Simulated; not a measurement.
# SbLa, a composed functional: a self-consistent calculation at fixed positions

Program: an electronic-structure code (development build), plane waves with its own PAW datasets. The cell is a known structure type with other elements put in, then strained and with its atoms displaced. It was generated, and needn't be a real material.

## Input

Lengths are in Å, energies in eV and positions fractional. Keys for the starting density, mixing and convergence are left out.

```yaml
crystal:
  lattice:
    - [3.890118, -0.008614, 0.001914]
    - [-0.008614, 3.930018, 0.037299]
    - [0.001914, 0.037299, 3.859842]
  atoms:
    - { symbol: Sb, position: [0.478149, 0.484937, 0.498779] }
    - { symbol: La, position: [0.023935, 0.057868, 0.017924] }
kpoints:
  mp_grid: { grid: [5, 5, 5], shift: [0.0, 0.0, 0.5] }
magnetization:
  spin_polarized: false
scf:
  occupations: { method: fermi_dirac, width: 0.0271 }
  lower_state_search: "off"
hamiltonian:
  pseudopotentials: { kind: paw }
  xc: { exchange: { rpw86: 0.61, slater: 0.39 }, correlation: pbesol }
basis:
  ecutwfc: 420
```

## Result

- Free energy: -12648.6171 eV per cell, -6324.3085 eV per atom (its zero depends on the PAW datasets)
- Energy extrapolated to zero smearing: -12648.6153 eV per cell
- Valence electrons: 26
- k-points at the start of the run: 63
- Spin: not polarised

Electrons near each atom are the smooth valence density's integral over a sphere (radii in Å: Sb 1.40, La 1.40). The spheres may overlap, only waves up to 11 Å⁻¹ are summed, and the values aren't ionic charges.

| Atom | Electrons |
|---|---|
| Sb 1 | 13.30 |
| La 2 | 8.25 |

Long-wave Fourier components of the smooth valence density, as its integral over the cell times exp(-iG·r), in electrons:

| h k l | d, Å | Re | Im |
|---|---|---|---|
| 0 1 0 | 3.929 | -5.39 | -3.15 |
| 1 0 0 | 3.890 | -5.02 | -2.38 |
| 0 0 1 | 3.859 | -5.10 | -0.73 |
| 0 1 1 | 2.780 | 11.4 | -0.74 |
| 1 -1 0 | 2.771 | 11.7 | 1.09 |
| 1 1 0 | 2.758 | 11.0 | 0.22 |
| 1 0 1 | 2.741 | 11.4 | 0.31 |
| 1 0 -1 | 2.738 | 11.5 | 0.94 |
| 0 1 -1 | 2.727 | 11.4 | -0.12 |
| 1 -1 -1 | 2.264 | -4.59 | 0.46 |
| 1 1 1 | 2.259 | -4.64 | -2.86 |
| 1 -1 1 | 2.237 | -4.45 | -0.12 |
| 1 1 -1 | 2.229 | -4.40 | -2.27 |
| 0 2 0 | 1.965 | 6.48 | 0.21 |

This state isn't known to be the ground state.
